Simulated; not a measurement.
# Rb2Br6W, a composed functional: a self-consistent calculation at fixed positions

Program: an electronic-structure code (development build), plane waves with its own PAW datasets. The cell matches entry 8104193 of the Crystallography Open Database, at 0.982 times its volume per atom.

## Input

Lengths are in Å, energies in eV and positions fractional. Keys for the starting density, mixing and convergence are left out.

```yaml
crystal:
  lattice:
    - [0.0, 5.21260507, 5.21260507]
    - [5.21260507, 0.0, 5.21260507]
    - [5.21260507, 5.21260507, 0.0]
  atoms:
    - { symbol: Rb, position: [0.25, 0.25, 0.25] }
    - { symbol: Rb, position: [0.75, 0.75, 0.75] }
    - { symbol: Br, position: [0.75979, 0.24021, 0.24021] }
    - { symbol: Br, position: [0.24021, 0.75979, 0.24021] }
    - { symbol: Br, position: [0.24021, 0.75979, 0.75979] }
    - { symbol: Br, position: [0.75979, 0.24021, 0.75979] }
    - { symbol: Br, position: [0.24021, 0.24021, 0.75979] }
    - { symbol: Br, position: [0.75979, 0.75979, 0.24021] }
    - { symbol: W, position: [0.0, 0.0, 0.0] }
kpoints:
  mp_grid: { grid: [3, 3, 3], shift: [0.0, 0.0, 0.0] }
magnetization:
  spin_polarized: false
scf:
  occupations: { method: gaussian, width: 0.0167 }
  lower_state_search: "off"
hamiltonian:
  pseudopotentials: { kind: paw }
  xc: { exchange: rpbe, correlation: lyp }
total_charge: 2
basis:
  ecutwfc: 420
```

## Result

- Free energy: -33687.7110 eV per cell, -3743.0790 eV per atom (its zero depends on the PAW datasets)
- Energy extrapolated to zero smearing: -33687.7110 eV per cell
- Valence electrons: 72
- k-points at the start of the run: 4
- Spin: not polarised

Electrons near each atom are the smooth valence density's integral over a sphere (radii in Å: Rb 1.40, Br 1.40, W 1.40). The spheres may overlap, only waves up to 11 Å⁻¹ are summed, and the values aren't ionic charges.

| Atom | Electrons |
|---|---|
| Rb 1 | 7.41 |
| Rb 2 | 7.41 |
| Br 3 | 6.03 |
| Br 4 | 6.03 |
| Br 5 | 6.03 |
| Br 6 | 6.03 |
| Br 7 | 6.03 |
| Br 8 | 6.03 |
| W 9 | 12.07 |

Long-wave Fourier components of the smooth valence density, as its integral over the cell times exp(-iG·r), in electrons:

| h k l | d, Å | Re | Im |
|---|---|---|---|
| 0 0 1 | 6.019 | 13.5 | 0.00 |
| 0 1 0 | 6.019 | 13.5 | 0.00 |
| 1 0 0 | 6.019 | 13.5 | 0.00 |
| 1 1 1 | 6.019 | 13.5 | 0.00 |
| 0 1 1 | 5.213 | 7.92 | 0.00 |
| 1 0 1 | 5.213 | 7.92 | 0.00 |
| 1 1 0 | 5.213 | 7.92 | 0.00 |
| 0 1 -1 | 3.686 | 11.4 | 0.00 |
| 1 0 -1 | 3.686 | 11.4 | 0.00 |
| 1 1 2 | 3.686 | 11.4 | 0.00 |
| 1 -1 0 | 3.686 | 11.4 | 0.00 |
| 1 2 1 | 3.686 | 11.4 | 0.00 |
| 2 1 1 | 3.686 | 11.4 | 0.00 |
| 0 1 2 | 3.143 | 7.06 | 0.00 |

This state isn't known to be the ground state.
